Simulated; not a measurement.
# B3BiO6, PBE: a self-consistent calculation at fixed positions

Program: an electronic-structure code (development build), plane waves with its own PAW datasets. The cell matches entry 2018871 of the Crystallography Open Database, at 0.989 times its volume per atom.

## Input

Lengths are in Å, energies in eV and positions fractional. Keys for the starting density, mixing and convergence are left out.

```yaml
crystal:
  lattice:
    - [3.545302, 2.48759, 0.0]
    - [3.545302, -2.48759, 0.0]
    - [1.746066, 0.0, -6.245282]
  atoms:
    - { symbol: B, position: [0.709, 0.291, 0.5] }
    - { symbol: B, position: [0.308, 0.196, 0.306] }
    - { symbol: B, position: [0.804, 0.692, 0.694] }
    - { symbol: Bi, position: [0.0, 0.0, 0.0] }
    - { symbol: O, position: [0.395, 0.313, 0.451] }
    - { symbol: O, position: [0.687, 0.605, 0.549] }
    - { symbol: O, position: [0.498, 0.086, 0.124] }
    - { symbol: O, position: [0.914, 0.502, 0.876] }
    - { symbol: O, position: [0.793, 0.023, 0.684] }
    - { symbol: O, position: [0.977, 0.207, 0.316] }
kpoints:
  mp_grid: { grid: [5, 5, 3], shift: [0.0, 0.0, 0.5] }
magnetization:
  spin_polarized: false
scf:
  occupations: { method: fermi_dirac }
  lower_state_search: "off"
hamiltonian:
  pseudopotentials: { kind: paw }
  xc: pbe
basis:
  ecutwfc: 420
```

## Result

- Free energy: -16275.3065 eV per cell, -1627.5307 eV per atom (its zero depends on the PAW datasets)
- Energy extrapolated to zero smearing: -16275.3065 eV per cell
- Valence electrons: 60
- k-points at the start of the run: 24
- Spin: not polarised

Electrons near each atom are the smooth valence density's integral over a sphere (radii in Å: B 1.15, Bi 1.40, O 0.95). The spheres may overlap, only waves up to 11 Å⁻¹ are summed, and the values aren't ionic charges.

| Atom | Electrons |
|---|---|
| B 1 | 5.21 |
| B 2 | 5.46 |
| B 3 | 5.46 |
| Bi 4 | 12.78 |
| O 5 | 6.05 |
| O 6 | 6.05 |
| O 7 | 5.92 |
| O 8 | 5.92 |
| O 9 | 5.99 |
| O 10 | 5.99 |

Long-wave Fourier components of the smooth valence density, as its integral over the cell times exp(-iG·r), in electrons:

| h k l | d, Å | Re | Im |
|---|---|---|---|
| 0 0 1 | 6.245 | 1.17 | 0.00 |
| 0 1 0 | 4.021 | 9.12 | -11.5 |
| 1 0 0 | 4.021 | 9.12 | 11.5 |
| 0 1 1 | 3.655 | 1.71 | -1.46 |
| 1 0 1 | 3.655 | 1.71 | 1.46 |
| 1 1 0 | 3.414 | 0.34 | 0.00 |
| 1 1 1 | 3.407 | 1.50 | 0.00 |
| 1 0 -1 | 3.160 | 20.5 | -7.47 |
| 0 1 -1 | 3.160 | 20.5 | 7.47 |
| 0 0 2 | 3.123 | 8.98 | 0.00 |
| 1 1 -1 | 2.705 | 3.88 | 0.00 |
| 1 1 2 | 2.694 | 10.3 | 0.00 |
| 0 1 2 | 2.681 | 4.34 | -7.35 |
| 1 0 2 | 2.681 | 4.34 | 7.35 |

This state isn't known to be the ground state.
